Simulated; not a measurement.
# LaSn3Sb, PBEsol: a self-consistent calculation at fixed positions

Program: an electronic-structure code (development build), plane waves with its own PAW datasets. The cell is a crystal's, with a point defect. It was generated, and needn't be a real material.

## Input

Lengths are in Å, energies in eV and positions fractional. Keys for the starting density, mixing and convergence are left out.

```yaml
crystal:
  lattice:
    - [5.224302, 0.009984, 0.019561]
    - [0.009984, 5.20727, -0.032384]
    - [0.019561, -0.032384, 5.61578]
  atoms:
    - { symbol: La, position: [0.99627, 0.982772, 0.995888] }
    - { symbol: Sn, position: [0.003587, 0.489011, 0.513034] }
    - { symbol: Sn, position: [0.496713, 0.987299, 0.495359] }
    - { symbol: Sn, position: [0.507507, 0.499116, 0.009919] }
    - { symbol: Sb, position: [0.464745, 0.481025, 0.442577] }
kpoints:
  mp_grid: { grid: [4, 4, 3], shift: [0.5, 0.5, 0.5] }
magnetization:
  spin_polarized: false
scf:
  occupations: { method: fermi_dirac, width: 0.0303 }
  lower_state_search: "off"
hamiltonian:
  pseudopotentials: { kind: paw }
  xc: pbesol
basis:
  ecutwfc: 420
```

## Result

- Free energy: -30415.3193 eV per cell, -6083.0639 eV per atom (its zero depends on the PAW datasets)
- Energy extrapolated to zero smearing: -30415.3095 eV per cell
- Valence electrons: 68
- k-points at the start of the run: 24
- Spin: not polarised

Electrons near each atom are the smooth valence density's integral over a sphere (radii in Å: La 1.40, Sn 1.40, Sb 1.40). The spheres may overlap, only waves up to 11 Å⁻¹ are summed, and the values aren't ionic charges.

| Atom | Electrons |
|---|---|
| La 1 | 8.08 |
| Sn 2 | 12.40 |
| Sn 3 | 12.36 |
| Sn 4 | 12.38 |
| Sb 5 | 13.64 |

Long-wave Fourier components of the smooth valence density, as its integral over the cell times exp(-iG·r), in electrons:

| h k l | d, Å | Re | Im |
|---|---|---|---|
| 0 0 1 | 5.615 | -15.6 | -4.29 |
| 1 0 0 | 5.224 | -15.9 | -2.44 |
| 0 1 0 | 5.207 | -16.2 | -0.57 |
| 0 1 -1 | 3.841 | 5.91 | -1.75 |
| 1 0 1 | 3.839 | 4.64 | 8.69 |
| 1 0 -1 | 3.811 | 6.18 | -2.29 |
| 0 1 1 | 3.796 | 5.05 | 4.98 |
| 1 1 0 | 3.695 | 5.47 | 2.36 |
| 1 -1 0 | 3.681 | 6.00 | 1.54 |
| 1 -1 1 | 3.098 | 20.9 | -7.04 |
| 1 1 -1 | 3.092 | 19.9 | 2.46 |
| 1 1 1 | 3.082 | 22.0 | -5.38 |
| 1 -1 -1 | 3.059 | 20.1 | 1.16 |
| 0 0 2 | 2.808 | 32.7 | 4.02 |

This state isn't known to be the ground state.
